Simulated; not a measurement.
# LiB15N16, r2SCAN: a self-consistent calculation at fixed positions

Program: an electronic-structure code (development build), plane waves with its own PAW datasets. The cell is a slab in vacuum. It was generated, and needn't be a real material.

## Input

Lengths are in Å, energies in eV and positions fractional. Keys for the starting density, mixing and convergence are left out.

```yaml
crystal:
  lattice:
    - [9.95430791, 0.0, 0.0]
    - [-4.97715395, 8.62068352, 0.0]
    - [0.0, 0.0, 12.0]
  atoms:
    - { symbol: Li, position: [0.0, 0.0, 0.5] }
    - { symbol: B, position: [0.0, 0.25, 0.5] }
    - { symbol: B, position: [0.0, 0.5, 0.5] }
    - { symbol: B, position: [0.0, 0.75, 0.5] }
    - { symbol: B, position: [0.25, 0.0, 0.5] }
    - { symbol: B, position: [0.25, 0.25, 0.5] }
    - { symbol: B, position: [0.25, 0.5, 0.5] }
    - { symbol: B, position: [0.25, 0.75, 0.5] }
    - { symbol: B, position: [0.5, 0.0, 0.5] }
    - { symbol: B, position: [0.5, 0.25, 0.5] }
    - { symbol: B, position: [0.5, 0.5, 0.5] }
    - { symbol: B, position: [0.5, 0.75, 0.5] }
    - { symbol: B, position: [0.75, 0.0, 0.5] }
    - { symbol: B, position: [0.75, 0.25, 0.5] }
    - { symbol: B, position: [0.75, 0.5, 0.5] }
    - { symbol: B, position: [0.75, 0.75, 0.5] }
    - { symbol: "N", position: [0.083333333, 0.166666667, 0.5], spin: 0.6667 }
    - { symbol: "N", position: [0.083333333, 0.416666667, 0.5] }
    - { symbol: "N", position: [0.083333333, 0.666666667, 0.5] }
    - { symbol: "N", position: [0.083333333, 0.916666667, 0.5], spin: 0.6667 }
    - { symbol: "N", position: [0.333333333, 0.166666667, 0.5] }
    - { symbol: "N", position: [0.333333333, 0.416666667, 0.5] }
    - { symbol: "N", position: [0.333333333, 0.666666667, 0.5] }
    - { symbol: "N", position: [0.333333333, 0.916666667, 0.5] }
    - { symbol: "N", position: [0.583333333, 0.166666667, 0.5] }
    - { symbol: "N", position: [0.583333333, 0.416666667, 0.5] }
    - { symbol: "N", position: [0.583333333, 0.666666667, 0.5] }
    - { symbol: "N", position: [0.583333333, 0.916666667, 0.5] }
    - { symbol: "N", position: [0.833333333, 0.166666667, 0.5] }
    - { symbol: "N", position: [0.833333333, 0.416666667, 0.5] }
    - { symbol: "N", position: [0.833333333, 0.666666667, 0.5] }
    - { symbol: "N", position: [0.833333333, 0.916666667, 0.5], spin: 0.6667 }
kpoints:
  mp_grid: { grid: [2, 2, 1], shift: [0.0, 0.0, 0.0] }
magnetization:
  spin_polarized: true
scf:
  occupations: { method: fermi_dirac }
hamiltonian:
  pseudopotentials: { kind: paw }
  xc: r2scan
basis:
  ecutwfc: 500
```

## Result

- Free energy: -8741.9955 eV per cell, -273.1874 eV per atom (its zero depends on the PAW datasets)
- Energy extrapolated to zero smearing: -8741.8666 eV per cell
- Valence electrons: 128
- k-points at the start of the run: 2
- Spin: collinear
- Total spin moment of the cell: about 1.9 μB

Electrons near each atom are the smooth valence density's integral over a sphere (radii in Å: Li 1.40, B 1.15, N 1.02). The spheres may overlap, only waves up to 11 Å⁻¹ are summed, and the values aren't ionic charges. The spin moments are the program's own, from other spheres that don't overlap.

| Atom | Electrons | Spin moment, μB |
|---|---|---|
| Li 1 | 8.24 | 0.03 |
| B 2 | 4.57 | 0.00 |
| B 3 | 4.57 | 0.00 |
| B 4 | 4.57 | 0.00 |
| B 5 | 4.57 | 0.00 |
| B 6 | 4.57 | 0.00 |
| B 7 | 4.57 | 0.00 |
| B 8 | 4.57 | 0.00 |
| B 9 | 4.57 | 0.00 |
| B 10 | 4.57 | 0.00 |
| B 11 | 4.57 | 0.00 |
| B 12 | 4.57 | 0.00 |
| B 13 | 4.57 | 0.00 |
| B 14 | 4.57 | 0.00 |
| B 15 | 4.57 | 0.00 |
| B 16 | 4.57 | 0.00 |
| N 17 | 5.38 | 0.24 |
| N 18 | 5.57 | 0.03 |
| N 19 | 5.57 | 0.03 |
| N 20 | 5.38 | 0.24 |
| N 21 | 5.57 | 0.04 |
| N 22 | 5.57 | 0.03 |
| N 23 | 5.58 | 0.03 |
| N 24 | 5.57 | 0.03 |
| N 25 | 5.58 | 0.02 |
| N 26 | 5.58 | 0.02 |
| N 27 | 5.57 | 0.03 |
| N 28 | 5.57 | 0.03 |
| N 29 | 5.57 | 0.04 |
| N 30 | 5.58 | 0.02 |
| N 31 | 5.57 | 0.04 |
| N 32 | 5.38 | 0.24 |

Long-wave Fourier components of the smooth valence density, as its integral over the cell times exp(-iG·r), in electrons:

| h k l | d, Å | Re | Im |
|---|---|---|---|
| 0 0 1 | 12.000 | -124 | 0.00 |
| 1 -1 0 | 8.621 | 0.30 | 0.00 |
| 0 1 0 | 8.621 | 0.30 | 0.00 |
| 1 0 0 | 8.621 | 0.30 | 0.00 |
| 1 -1 1 | 7.001 | -0.33 | 0.00 |
| 1 -1 -1 | 7.001 | -0.33 | 0.00 |
| 0 1 1 | 7.001 | -0.33 | 0.00 |
| 0 1 -1 | 7.001 | -0.33 | 0.00 |
| 1 0 1 | 7.001 | -0.33 | 0.00 |
| 1 0 -1 | 7.001 | -0.33 | 0.00 |
| 0 0 2 | 6.000 | 112 | 0.00 |
| 1 1 0 | 4.977 | 0.44 | 0.00 |
| 2 -1 0 | 4.977 | 0.44 | 0.00 |
| 1 -2 0 | 4.977 | 0.44 | 0.00 |

This state isn't known to be the ground state.
